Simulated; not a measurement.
# Sm2Ni2Al8, PBE: a self-consistent calculation at fixed positions

Program: an electronic-structure code (development build), plane waves with its own PAW datasets. The cell is strained, with displaced atoms. It was generated, and needn't be a real material.

## Input

Lengths are in Å, energies in eV and positions fractional. Keys for the starting density, mixing and convergence are left out.

```yaml
crystal:
  lattice:
    - [4.197912, 0.183115, -0.051734]
    - [1.750552, -7.790885, 0.014568]
    - [0.083511, 0.034305, -6.517427]
  atoms:
    - { symbol: Sm, position: [0.329732, 0.228617, 0.753277] }
    - { symbol: Sm, position: [0.548641, 0.78598, 0.244014] }
    - { symbol: Ni, position: [0.735106, 0.584366, 0.75654] }
    - { symbol: Ni, position: [0.37731, 0.464777, 0.286444] }
    - { symbol: Al, position: [0.20822, 0.634315, 0.972936] }
    - { symbol: Al, position: [0.801539, 0.378819, 0.441676] }
    - { symbol: Al, position: [0.835254, 0.337951, 0.054255] }
    - { symbol: Al, position: [0.152485, 0.618846, 0.52753] }
    - { symbol: Al, position: [0.620471, 0.85406, 0.734612] }
    - { symbol: Al, position: [0.432459, 0.165254, 0.210756] }
    - { symbol: Al, position: [0.006432, 0.981754, 0.984768] }
    - { symbol: Al, position: [0.951057, 0.045542, 0.510691] }
kpoints:
  mp_grid: { grid: [4, 3, 3], shift: [0.5, 0.0, 0.0] }
magnetization:
  spin_polarized: false
scf:
  occupations: { method: fermi_dirac }
  lower_state_search: "off"
hamiltonian:
  pseudopotentials: { kind: paw }
  xc: pbe
basis:
  ecutwfc: 420
```

## Result

- Free energy: -32462.7899 eV per cell, -2705.2325 eV per atom (its zero depends on the PAW datasets)
- Energy extrapolated to zero smearing: -32462.0277 eV per cell
- Valence electrons: 92
- k-points at the start of the run: 18
- Spin: not polarised

Electrons near each atom are the smooth valence density's integral over a sphere (radii in Å: Sm 1.40, Ni 1.38, Al 1.40). The spheres may overlap, only waves up to 11 Å⁻¹ are summed, and the values aren't ionic charges.

| Atom | Electrons |
|---|---|
| Sm 1 | 13.83 |
| Sm 2 | 13.82 |
| Ni 3 | 17.88 |
| Ni 4 | 18.19 |
| Al 5 | 2.20 |
| Al 6 | 2.54 |
| Al 7 | 2.24 |
| Al 8 | 2.47 |
| Al 9 | 2.33 |
| Al 10 | 2.17 |
| Al 11 | 2.08 |
| Al 12 | 2.04 |

Long-wave Fourier components of the smooth valence density, as its integral over the cell times exp(-iG·r), in electrons:

| h k l | d, Å | Re | Im |
|---|---|---|---|
| 0 1 0 | 7.859 | -25.5 | 3.85 |
| 0 0 1 | 6.516 | -2.02 | 0.10 |
| 0 1 -1 | 5.038 | -5.00 | 0.27 |
| 0 1 1 | 4.995 | 12.5 | 2.52 |
| 1 0 0 | 4.135 | -26.0 | -1.12 |
| 1 1 0 | 3.959 | -11.7 | -5.95 |
| 0 2 0 | 3.930 | 1.71 | -5.31 |
| 1 0 1 | 3.534 | -11.3 | 16.0 |
| 1 0 -1 | 3.450 | 14.6 | -11.5 |
| 1 -1 0 | 3.419 | 27.7 | 0.25 |
| 1 1 1 | 3.415 | 10.8 | -21.8 |
| 0 2 -1 | 3.378 | -28.6 | 4.42 |
| 1 1 -1 | 3.352 | -15.1 | 14.6 |
| 0 2 1 | 3.352 | 20.9 | -7.45 |

This state isn't known to be the ground state.
